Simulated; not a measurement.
# Ta4Te4Se4Ga, LDA: a self-consistent calculation at fixed positions

Program: an electronic-structure code (development build), plane waves with its own PAW datasets. The cell is strained, with displaced atoms. It was generated, and needn't be a real material.

## Input

Lengths are in Å, energies in eV and positions fractional. Keys for the starting density, mixing and convergence are left out.

```yaml
crystal:
  lattice:
    - [0.01669, 5.225022, 5.186953]
    - [5.207451, -0.014995, 5.218638]
    - [5.227852, 5.277108, -0.035396]
  atoms:
    - { symbol: Ta, position: [0.59092, 0.598372, 0.597898] }
    - { symbol: Ta, position: [0.199663, 0.597796, 0.591244] }
    - { symbol: Ta, position: [0.611349, 0.601213, 0.206739] }
    - { symbol: Ta, position: [0.603049, 0.198708, 0.61328] }
    - { symbol: Te, position: [0.857844, 0.866608, 0.867315] }
    - { symbol: Te, position: [0.421821, 0.861097, 0.843598] }
    - { symbol: Te, position: [0.861932, 0.854295, 0.406904] }
    - { symbol: Te, position: [0.863281, 0.397763, 0.872137] }
    - { symbol: Se, position: [0.355417, 0.374239, 0.367697] }
    - { symbol: Se, position: [0.901787, 0.369262, 0.373043] }
    - { symbol: Se, position: [0.35797, 0.373441, 0.896112] }
    - { symbol: Se, position: [0.381825, 0.896416, 0.381565] }
    - { symbol: Ga, position: [0.985315, 0.008903, 0.993777] }
kpoints:
  mp_grid: { grid: [3, 3, 3], shift: [0.5, 0.5, 0.0] }
magnetization:
  spin_polarized: false
scf:
  occupations: { method: fermi_dirac }
  lower_state_search: "off"
hamiltonian:
  pseudopotentials: { kind: paw }
  xc: lda
basis:
  ecutwfc: 420
```

## Result

- Free energy: -91285.5844 eV per cell, -7021.9680 eV per atom (its zero depends on the PAW datasets)
- Energy extrapolated to zero smearing: -91285.4800 eV per cell
- Valence electrons: 193
- k-points at the start of the run: 14
- Spin: not polarised

Electrons near each atom are the smooth valence density's integral over a sphere (radii in Å: Ta 1.40, Te 1.40, Se 1.40, Ga 1.40). The spheres may overlap, only waves up to 11 Å⁻¹ are summed, and the values aren't ionic charges.

| Atom | Electrons |
|---|---|
| Ta 1 | 11.76 |
| Ta 2 | 11.52 |
| Ta 3 | 11.49 |
| Ta 4 | 11.50 |
| Te 5 | 14.45 |
| Te 6 | 14.36 |
| Te 7 | 14.37 |
| Te 8 | 14.41 |
| Se 9 | 15.25 |
| Se 10 | 15.36 |
| Se 11 | 15.37 |
| Se 12 | 15.39 |
| Ga 13 | 12.53 |

Long-wave Fourier components of the smooth valence density, as its integral over the cell times exp(-iG·r), in electrons:

| h k l | d, Å | Re | Im |
|---|---|---|---|
| 0 0 1 | 6.080 | -15.5 | 11.2 |
| 0 1 0 | 6.048 | -14.4 | 9.09 |
| 1 1 1 | 6.025 | -10.5 | -2.89 |
| 1 0 0 | 6.000 | -13.3 | 11.2 |
| 1 0 1 | 5.258 | 14.3 | 0.98 |
| 1 1 0 | 5.220 | 7.59 | 0.36 |
| 0 1 1 | 5.209 | 12.9 | -0.52 |
| 0 1 -1 | 3.728 | 13.7 | -5.98 |
| 1 1 2 | 3.714 | 14.5 | -3.25 |
| 1 0 -1 | 3.688 | 15.4 | 5.55 |
| 1 -1 0 | 3.688 | 14.1 | 7.40 |
| 1 2 1 | 3.686 | 15.2 | 2.44 |
| 2 1 1 | 3.681 | 14.6 | -3.19 |
| 1 0 2 | 3.183 | 19.4 | 7.92 |

This state isn't known to be the ground state.
